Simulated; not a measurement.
# NiBe15O16, r2SCAN +U: a self-consistent calculation at fixed positions

Program: an electronic-structure code (development build), plane waves with its own PAW datasets. The cell is a crystal's, with a point defect. It was generated, and needn't be a real material.

## Input

Lengths are in Å, energies in eV and positions fractional. Keys for the starting density, mixing and convergence are left out.

```yaml
crystal:
  lattice:
    - [5.40190141, 0.0, 0.0]
    - [-2.70095071, 4.67818385, 0.0]
    - [0.0, 0.0, 8.72407078]
  atoms:
    - { symbol: Ni, position: [0.166666667, 0.833333333, 0.0], spin: 2.0 }
    - { symbol: Be, position: [0.166666667, 0.833333333, 0.5] }
    - { symbol: Be, position: [0.166666667, 0.333333333, 0.0] }
    - { symbol: Be, position: [0.166666667, 0.333333333, 0.5] }
    - { symbol: Be, position: [0.666666667, 0.833333333, 0.0] }
    - { symbol: Be, position: [0.666666667, 0.833333333, 0.5] }
    - { symbol: Be, position: [0.666666667, 0.333333333, 0.0] }
    - { symbol: Be, position: [0.666666667, 0.333333333, 0.5] }
    - { symbol: Be, position: [0.333333333, 0.666666667, 0.25] }
    - { symbol: Be, position: [0.333333333, 0.666666667, 0.75] }
    - { symbol: Be, position: [0.333333333, 0.166666667, 0.25] }
    - { symbol: Be, position: [0.333333333, 0.166666667, 0.75] }
    - { symbol: Be, position: [0.833333333, 0.666666667, 0.25] }
    - { symbol: Be, position: [0.833333333, 0.666666667, 0.75] }
    - { symbol: Be, position: [0.833333333, 0.166666667, 0.25] }
    - { symbol: Be, position: [0.833333333, 0.166666667, 0.75] }
    - { symbol: O, position: [0.166666667, 0.833333333, 0.1895] }
    - { symbol: O, position: [0.166666667, 0.833333333, 0.6895] }
    - { symbol: O, position: [0.166666667, 0.333333333, 0.1895] }
    - { symbol: O, position: [0.166666667, 0.333333333, 0.6895] }
    - { symbol: O, position: [0.666666667, 0.833333333, 0.1895] }
    - { symbol: O, position: [0.666666667, 0.833333333, 0.6895] }
    - { symbol: O, position: [0.666666667, 0.333333333, 0.1895] }
    - { symbol: O, position: [0.666666667, 0.333333333, 0.6895] }
    - { symbol: O, position: [0.333333333, 0.666666667, 0.4395] }
    - { symbol: O, position: [0.333333333, 0.666666667, 0.9395] }
    - { symbol: O, position: [0.333333333, 0.166666667, 0.4395] }
    - { symbol: O, position: [0.333333333, 0.166666667, 0.9395] }
    - { symbol: O, position: [0.833333333, 0.666666667, 0.4395] }
    - { symbol: O, position: [0.833333333, 0.666666667, 0.9395] }
    - { symbol: O, position: [0.833333333, 0.166666667, 0.4395] }
    - { symbol: O, position: [0.833333333, 0.166666667, 0.9395] }
kpoints:
  mp_grid: { grid: [4, 4, 2], shift: [0.0, 0.0, 0.5] }
magnetization:
  spin_polarized: true
scf:
  occupations: { method: fermi_dirac, width: 0.0163 }
hamiltonian:
  pseudopotentials: { kind: paw }
  xc: r2scan
  hubbard:
    projectors: all-electron-ortho-atomic
    sites: [{ species: Ni, l: d, u_eff: 3.66 }]
basis:
  ecutwfc: 500
```

## Result

- Free energy: -16386.3219 eV per cell, -512.0726 eV per atom (its zero depends on the PAW datasets)
- Energy extrapolated to zero smearing: -16386.3219 eV per cell
- Valence electrons: 144
- k-points at the start of the run: 16 (the crystal's symmetry wasn't imposed)
- Spin: collinear
- Total spin moment of the cell: about 2.0 μB

Electrons near each atom are the smooth valence density's integral over a sphere (radii in Å: Ni 1.38, Be 1.31, O 0.95). The spheres may overlap, only waves up to 11 Å⁻¹ are summed, and the values aren't ionic charges. The spin moments are the program's own, from other spheres that don't overlap.

| Atom | Electrons | Spin moment, μB |
|---|---|---|
| Ni 1 | 21.16 | 1.45 |
| Be 2 | 4.42 | 0.00 |
| Be 3 | 4.45 | 0.00 |
| Be 4 | 4.43 | 0.00 |
| Be 5 | 4.45 | 0.00 |
| Be 6 | 4.43 | 0.00 |
| Be 7 | 4.45 | 0.00 |
| Be 8 | 4.43 | 0.00 |
| Be 9 | 4.44 | 0.00 |
| Be 10 | 4.44 | 0.00 |
| Be 11 | 4.44 | 0.00 |
| Be 12 | 4.44 | 0.00 |
| Be 13 | 4.44 | 0.00 |
| Be 14 | 4.44 | 0.00 |
| Be 15 | 4.43 | 0.00 |
| Be 16 | 4.43 | 0.00 |
| O 17 | 6.10 | 0.06 |
| O 18 | 5.98 | 0.01 |
| O 19 | 5.98 | 0.00 |
| O 20 | 5.98 | 0.00 |
| O 21 | 5.98 | 0.00 |
| O 22 | 5.98 | 0.00 |
| O 23 | 5.98 | 0.00 |
| O 24 | 5.98 | 0.00 |
| O 25 | 5.97 | 0.00 |
| O 26 | 6.10 | 0.06 |
| O 27 | 5.97 | 0.00 |
| O 28 | 6.11 | 0.04 |
| O 29 | 5.97 | 0.00 |
| O 30 | 6.10 | 0.06 |
| O 31 | 5.98 | 0.00 |
| O 32 | 5.98 | 0.00 |

Eigenvalues of the Hubbard occupation matrices (spin up; spin down):

- Ni 1 3d: 0.98 0.98 0.99 0.99 0.99; 0.19 0.19 0.97 0.99 0.99

Long-wave Fourier components of the smooth valence density, as its integral over the cell times exp(-iG·r), in electrons:

| h k l | d, Å | Re | Im |
|---|---|---|---|
| 0 0 1 | 8.724 | 15.6 | 0.00 |
| 1 -1 0 | 4.678 | -7.27 | -12.6 |
| 0 1 0 | 4.678 | 7.22 | 12.6 |
| 1 0 0 | 4.678 | 7.27 | -12.6 |
| 0 0 2 | 4.362 | 14.4 | 0.02 |
| 1 -1 1 | 4.123 | -7.12 | -12.3 |
| 1 -1 -1 | 4.123 | -7.08 | -12.3 |
| 0 1 1 | 4.123 | 7.07 | 12.3 |
| 0 1 -1 | 4.123 | 7.02 | 12.3 |
| 1 0 1 | 4.123 | 7.08 | -12.3 |
| 1 0 -1 | 4.123 | 7.12 | -12.3 |
| 1 -1 2 | 3.190 | -6.62 | -11.4 |
| 1 -1 -2 | 3.190 | -6.62 | -11.5 |
| 0 1 2 | 3.190 | 6.58 | 11.5 |

This state isn't known to be the ground state.
